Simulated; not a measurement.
# Ru4Zr2, r2SCAN: a self-consistent calculation at fixed positions

Program: an electronic-structure code (development build), plane waves with its own PAW datasets. The cell is a known structure type with other elements put in, at an estimated volume. It was generated, and needn't be a real material.

## Input

Lengths are in Å, energies in eV and positions fractional. Keys for the starting density, mixing and convergence are left out.

```yaml
crystal:
  lattice:
    - [0.0, 3.509605, 3.509605]
    - [3.509605, 0.0, 3.509605]
    - [3.509605, 3.509605, 0.0]
  atoms:
    - { symbol: Ru, position: [0.625, 0.625, 0.625] }
    - { symbol: Ru, position: [0.125, 0.625, 0.625] }
    - { symbol: Ru, position: [0.625, 0.625, 0.125] }
    - { symbol: Ru, position: [0.625, 0.125, 0.625] }
    - { symbol: Zr, position: [0.0, 0.0, 0.0] }
    - { symbol: Zr, position: [0.25, 0.25, 0.25] }
kpoints:
  mp_grid: { grid: [5, 5, 5], shift: [0.0, 0.0, 0.0] }
magnetization:
  spin_polarized: false
scf:
  occupations: { method: fermi_dirac, width: 0.0553 }
  lower_state_search: "off"
hamiltonian:
  pseudopotentials: { kind: paw }
  xc: r2scan
basis:
  ecutwfc: 500
```

## Result

- Free energy: -31953.8379 eV per cell, -5325.6396 eV per atom (its zero depends on the PAW datasets)
- Energy extrapolated to zero smearing: -31953.8033 eV per cell
- Valence electrons: 88
- k-points at the start of the run: 10
- Spin: not polarised

Electrons near each atom are the smooth valence density's integral over a sphere (radii in Å: Ru 1.40, Zr 1.40). The spheres may overlap, only waves up to 11 Å⁻¹ are summed, and the values aren't ionic charges.

| Atom | Electrons |
|---|---|
| Ru 1 | 15.88 |
| Ru 2 | 15.88 |
| Ru 3 | 15.88 |
| Ru 4 | 15.88 |
| Zr 5 | 10.30 |
| Zr 6 | 10.30 |

Long-wave Fourier components of the smooth valence density, as the integral over the cell of the density times exp(-iG·r), in electrons:

| h k l | d, Å | Re | Im |
|---|---|---|---|
| 0 1 0 | 4.053 | -9.06 | 9.06 |
| 1 0 0 | 4.053 | -9.06 | 9.06 |
| 1 1 1 | 4.053 | -9.06 | -9.06 |
| 0 0 1 | 4.053 | -9.06 | 9.06 |
| 1 1 2 | 2.482 | 9.06 | 0.00 |
| 1 2 1 | 2.482 | 9.06 | 0.00 |
| 1 -1 0 | 2.482 | 9.06 | 0.00 |
| 2 1 1 | 2.482 | 9.06 | 0.00 |
| 0 1 -1 | 2.482 | 9.06 | 0.00 |
| 1 0 -1 | 2.482 | 9.06 | 0.00 |
| 0 1 2 | 2.116 | 12.5 | 12.5 |
| 0 2 1 | 2.116 | 12.5 | 12.5 |
| 1 0 2 | 2.116 | 12.5 | 12.5 |
| 1 1 -1 | 2.116 | 12.5 | -12.5 |

This state isn't known to be the ground state.
